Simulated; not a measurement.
# AgBi2Sr4, PBE: a self-consistent calculation at fixed positions

Program: an electronic-structure code (development build), plane waves with its own PAW datasets. The cell is a crystal's, with a point defect. It was generated, and needn't be a real material.

## Input

Lengths are in Å, energies in eV and positions fractional. Keys for the starting density, mixing and convergence are left out.

```yaml
crystal:
  lattice:
    - [-3.884961, 0.005856, 3.853615]
    - [3.881413, 0.013876, 3.850067]
    - [0.00802, 7.695688, 0.019733]
  atoms:
    - { symbol: Ag, position: [0.983291, 0.534629, 0.737128] }
    - { symbol: Bi, position: [0.962206, 0.997551, 0.976536] }
    - { symbol: Bi, position: [0.483886, 0.474585, 0.515162] }
    - { symbol: Sr, position: [0.979567, 0.019175, 0.502843] }
    - { symbol: Sr, position: [0.491718, 0.496452, 0.013686] }
    - { symbol: Sr, position: [0.983093, 0.483309, 0.251222] }
    - { symbol: Sr, position: [0.50437, 0.986558, 0.773018] }
kpoints:
  mp_grid: { grid: [4, 4, 3], shift: [0.5, 0.0, 0.0] }
magnetization:
  spin_polarized: false
scf:
  occupations: { method: fermi_dirac, width: 0.0142 }
  lower_state_search: "off"
hamiltonian:
  pseudopotentials: { kind: paw }
  xc: pbe
basis:
  ecutwfc: 420
```

## Result

- Free energy: -46561.1019 eV per cell, -6651.5860 eV per atom (its zero depends on the PAW datasets)
- Energy extrapolated to zero smearing: -46561.1001 eV per cell
- Valence electrons: 89
- k-points at the start of the run: 24
- Spin: not polarised

Electrons near each atom are the smooth valence density's integral over a sphere (radii in Å: Ag 1.40, Bi 1.40, Sr 1.40). The spheres may overlap, only waves up to 11 Å⁻¹ are summed, and the values aren't ionic charges.

| Atom | Electrons |
|---|---|
| Ag 1 | 18.01 |
| Bi 2 | 12.96 |
| Bi 3 | 12.91 |
| Sr 4 | 8.07 |
| Sr 5 | 8.08 |
| Sr 6 | 8.13 |
| Sr 7 | 8.19 |

Long-wave Fourier components of the smooth valence density, as its integral over the cell times exp(-iG·r), in electrons:

| h k l | d, Å | Re | Im |
|---|---|---|---|
| 0 0 1 | 7.696 | -0.40 | 20.3 |
| 1 0 0 | 5.472 | 16.2 | 4.98 |
| 0 1 0 | 5.467 | -16.2 | 0.61 |
| 0 1 1 | 4.468 | 6.42 | 1.48 |
| 1 0 1 | 4.464 | 4.73 | 6.07 |
| 1 0 -1 | 4.455 | 7.63 | -1.29 |
| 0 1 -1 | 4.446 | 15.4 | 3.30 |
| 1 -1 0 | 3.883 | 5.54 | -0.76 |
| 1 1 0 | 3.852 | 4.69 | 5.62 |
| 0 0 2 | 3.848 | 4.95 | -0.79 |
| 1 -1 -1 | 3.470 | -3.31 | 13.0 |
| 1 -1 1 | 3.464 | 3.76 | -9.38 |
| 1 1 1 | 3.451 | -2.60 | -11.9 |
| 1 1 -1 | 3.437 | 3.27 | 12.1 |

This state isn't known to be the ground state.
